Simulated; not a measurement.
# Sb8Sr4Zn4, r2SCAN: a self-consistent calculation at fixed positions

Program: an electronic-structure code (development build), plane waves with its own PAW datasets. The cell is a slab in vacuum. It was generated, and needn't be a real material.

## Input

Lengths are in Å, energies in eV and positions fractional. Keys for the starting density, mixing and convergence are left out.

```yaml
crystal:
  lattice:
    - [21.87267, 0.0, 0.0]
    - [0.002746, -4.528392, 0.0]
    - [0.0, 0.0, 19.46577105]
  atoms:
    - { symbol: Sb, position: [0.317578, 0.71354, 0.56333608] }
    - { symbol: Sb, position: [0.184309, 0.198789, 0.45419535] }
    - { symbol: Sb, position: [0.827855, 0.71449, 0.55564039] }
    - { symbol: Sb, position: [0.67199, 0.260938, 0.43977918] }
    - { symbol: Sb, position: [0.003701, 0.168412, 0.55369711] }
    - { symbol: Sb, position: [0.491778, 0.730071, 0.44261311] }
    - { symbol: Sb, position: [0.506802, 0.284246, 0.5516258] }
    - { symbol: Sb, position: [0.996526, 0.820503, 0.44006368] }
    - { symbol: Sr, position: [0.118177, 0.716768, 0.56062939] }
    - { symbol: Sr, position: [0.386721, 0.193192, 0.43666393] }
    - { symbol: Sr, position: [0.621065, 0.745995, 0.55818507] }
    - { symbol: Sr, position: [0.869959, 0.320896, 0.44633924] }
    - { symbol: Zn, position: [0.249468, 0.218896, 0.55536538] }
    - { symbol: Zn, position: [0.248959, 0.734406, 0.44190897] }
    - { symbol: Zn, position: [0.756478, 0.260177, 0.54227054] }
    - { symbol: Zn, position: [0.747269, 0.787725, 0.44100016] }
kpoints:
  mp_grid: { grid: [1, 4, 1], shift: [0.5, 0.0, 0.0] }
magnetization:
  spin_polarized: false
scf:
  occupations: { method: fermi_dirac }
  lower_state_search: "off"
hamiltonian:
  pseudopotentials: { kind: paw }
  xc: r2scan
efield:
  axis: 3
  dipole_correction: true
basis:
  ecutwfc: 500
```

## Result

- Free energy: -79516.7113 eV per cell, -4969.7945 eV per atom (its zero depends on the PAW datasets)
- Energy extrapolated to zero smearing: -79516.5531 eV per cell
- Valence electrons: 208
- k-points at the start of the run: 3
- Spin: not polarised

Electrons near each atom are the smooth valence density's integral over a sphere (radii in Å: Sb 1.40, Sr 1.40, Zn 1.40). The spheres may overlap, only waves up to 11 Å⁻¹ are summed, and the values aren't ionic charges.

| Atom | Electrons |
|---|---|
| Sb 1 | 13.07 |
| Sb 2 | 13.24 |
| Sb 3 | 13.15 |
| Sb 4 | 13.09 |
| Sb 5 | 13.07 |
| Sb 6 | 13.06 |
| Sb 7 | 13.02 |
| Sb 8 | 13.03 |
| Sr 9 | 7.99 |
| Sr 10 | 7.99 |
| Sr 11 | 7.98 |
| Sr 12 | 8.03 |
| Zn 13 | 11.29 |
| Zn 14 | 11.14 |
| Zn 15 | 11.18 |
| Zn 16 | 11.07 |

Long-wave Fourier components of the smooth valence density, as the integral over the cell of the density times exp(-iG·r), in electrons:

| h k l | d, Å | Re | Im |
|---|---|---|---|
| 1 0 0 | 21.873 | -0.31 | -0.22 |
| 0 0 1 | 19.466 | -192 | -1.19 |
| 1 0 1 | 14.541 | 2.45 | 1.73 |
| 1 0 -1 | 14.541 | -2.42 | -1.89 |
| 2 0 0 | 10.936 | -22.3 | 0.73 |
| 0 0 2 | 9.733 | 149 | 1.91 |
| 2 0 1 | 9.535 | 18.6 | -0.68 |
| 2 0 -1 | 9.535 | 23.3 | -0.18 |
| 1 0 2 | 8.892 | -3.11 | -2.24 |
| 1 0 -2 | 8.892 | 4.61 | 3.96 |
| 3 0 0 | 7.291 | -2.36 | 3.29 |
| 2 0 2 | 7.271 | -12.9 | -0.12 |
| 2 0 -2 | 7.271 | -21.7 | -0.60 |
| 3 0 1 | 6.828 | 0.45 | -4.08 |

This state isn't known to be the ground state.
